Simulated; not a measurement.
# Ca2Cl2F2, PBE: a self-consistent calculation at fixed positions

Program: an electronic-structure code (development build), plane waves with its own PAW datasets. The cell is a slab in vacuum. It was generated, and needn't be a real material.

## Input

Lengths are in Å, energies in eV and positions fractional. Keys for the starting density, mixing and convergence are left out.

```yaml
crystal:
  lattice:
    - [3.908722, 0.0, 0.0]
    - [-0.018059, 3.696546, 0.0]
    - [0.0, 0.0, 22.10997164]
  atoms:
    - { symbol: Ca, position: [0.25962, 0.167314, 0.5651677] }
    - { symbol: Ca, position: [0.736604, 0.691016, 0.4266553] }
    - { symbol: Cl, position: [0.260567, 0.243415, 0.38444192] }
    - { symbol: Cl, position: [0.783435, 0.687427, 0.61555808] }
    - { symbol: F, position: [0.740785, 0.234425, 0.4886816] }
    - { symbol: F, position: [0.248031, 0.634636, 0.49144449] }
kpoints:
  mp_grid: { grid: [5, 5, 1], shift: [0.5, 0.0, 0.0] }
magnetization:
  spin_polarized: false
scf:
  occupations: { method: fermi_dirac, width: 0.0432 }
  lower_state_search: "off"
hamiltonian:
  pseudopotentials: { kind: paw }
  xc: pbe
efield:
  axis: 3
  dipole_correction: true
  amplitude: -0.142
basis:
  ecutwfc: 420
```

## Result

- Free energy: -7421.8950 eV per cell, -1236.9825 eV per atom (its zero depends on the PAW datasets)
- Energy extrapolated to zero smearing: -7421.8950 eV per cell
- Valence electrons: 48
- k-points at the start of the run: 13
- Spin: not polarised

Electrons near each atom are the smooth valence density's integral over a sphere (radii in Å: Ca 1.40, Cl 1.28, F 0.96). The spheres may overlap, only waves up to 11 Å⁻¹ are summed, and the values aren't ionic charges.

| Atom | Electrons |
|---|---|
| Ca 1 | 8.33 |
| Ca 2 | 8.50 |
| Cl 3 | 6.28 |
| Cl 4 | 6.24 |
| F 5 | 6.72 |
| F 6 | 6.71 |

Long-wave Fourier components of the smooth valence density, as the integral over the cell of the density times exp(-iG·r), in electrons:

| h k l | d, Å | Re | Im |
|---|---|---|---|
| 0 0 1 | 22.110 | -42.1 | -1.34 |
| 0 0 2 | 11.055 | 27.4 | 2.39 |
| 0 0 3 | 7.370 | -10.8 | -2.97 |
| 0 0 4 | 5.527 | -0.95 | 3.09 |
| 0 0 5 | 4.422 | 5.04 | -2.92 |
| 1 0 0 | 3.909 | -0.57 | -0.11 |
| 1 0 1 | 3.849 | 0.09 | 1.22 |
| 1 0 -1 | 3.849 | 1.21 | -0.77 |
| 0 1 0 | 3.696 | -4.14 | -1.42 |
| 1 0 2 | 3.685 | -1.92 | -2.00 |
| 1 0 -2 | 3.685 | 0.32 | 0.93 |
| 0 0 6 | 3.685 | -2.99 | 2.71 |
| 0 1 1 | 3.646 | 2.66 | 2.69 |
| 0 1 -1 | 3.646 | 4.81 | 0.26 |

This state isn't known to be the ground state.
